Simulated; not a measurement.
# Tb2O4, LDA +U: a self-consistent calculation at fixed positions

Program: an electronic-structure code (development build), plane waves with its own PAW datasets. The cell is a known structure type with other elements put in, at an estimated volume. It was generated, and needn't be a real material.

## Input

Lengths are in Å, energies in eV and positions fractional. Keys for the starting density, mixing and convergence are left out.

```yaml
crystal:
  lattice:
    - [2.52808124, 2.52808124, 0.0]
    - [-2.52808124, 2.52808124, 0.0]
    - [0.0, 0.0, 5.05616247]
  atoms:
    - { symbol: Tb, position: [0.0, 0.0, 0.0], spin: 7.0 }
    - { symbol: Tb, position: [0.5, 0.5, 0.5], spin: -7.0 }
    - { symbol: O, position: [0.5, 0.0, 0.25] }
    - { symbol: O, position: [0.0, 0.5, 0.75] }
    - { symbol: O, position: [0.5, 0.0, 0.75] }
    - { symbol: O, position: [0.0, 0.5, 0.25] }
kpoints:
  mp_grid: { grid: [5, 5, 4], shift: [0.0, 0.0, 0.5] }
magnetization:
  spin_polarized: true
scf:
  occupations: { method: fermi_dirac, width: 0.013 }
hamiltonian:
  pseudopotentials: { kind: paw }
  xc: lda
  hubbard:
    projectors: all-electron-ortho-atomic
    sites: [{ species: Tb, l: f, u_eff: 2.26 }]
basis:
  ecutwfc: 420
```

## Result

- Free energy: -21695.9223 eV per cell, -3615.9870 eV per atom (its zero depends on the PAW datasets)
- Energy extrapolated to zero smearing: -21695.9223 eV per cell
- Valence electrons: 62
- k-points at the start of the run: 12
- Spin: collinear
- Total spin moment of the cell: about 0.0 μB

Electrons near each atom are the smooth valence density's integral over a sphere (radii in Å: Tb 1.40, O 0.95). The spheres may overlap, only waves up to 11 Å⁻¹ are summed, and the values aren't ionic charges. The spin moments are the program's own, from other spheres that don't overlap.

| Atom | Electrons | Spin moment, μB |
|---|---|---|
| Tb 1 | 17.25 | 6.32 |
| Tb 2 | 17.25 | -6.32 |
| O 3 | 5.78 | 0.00 |
| O 4 | 5.78 | 0.00 |
| O 5 | 5.78 | 0.00 |
| O 6 | 5.78 | 0.00 |

Long-wave Fourier components of the smooth valence density, as its integral over the cell times exp(-iG·r), in electrons:

| h k l | d, Å | Re | Im |
|---|---|---|---|
| 0 1 1 | 2.919 | 22.4 | 0.00 |
| 0 1 -1 | 2.919 | 22.4 | 0.00 |
| 1 0 1 | 2.919 | 22.4 | 0.00 |
| 1 0 -1 | 2.919 | 22.4 | 0.00 |
| 1 1 0 | 2.528 | 3.70 | 0.00 |
| 1 -1 0 | 2.528 | 3.70 | 0.00 |
| 0 0 2 | 2.528 | 3.69 | 0.00 |
| 0 2 0 | 1.788 | 22.8 | 0.00 |
| 2 0 0 | 1.788 | 22.8 | 0.00 |
| 1 1 2 | 1.788 | 22.8 | 0.00 |
| 1 1 -2 | 1.788 | 22.8 | 0.00 |
| 1 -1 2 | 1.788 | 22.8 | 0.00 |
| 1 -1 -2 | 1.788 | 22.8 | 0.00 |
| 1 2 1 | 1.524 | 9.26 | 0.00 |

This state isn't known to be the ground state. An open f shell has many self-consistent states, and a run often ends in a higher one.
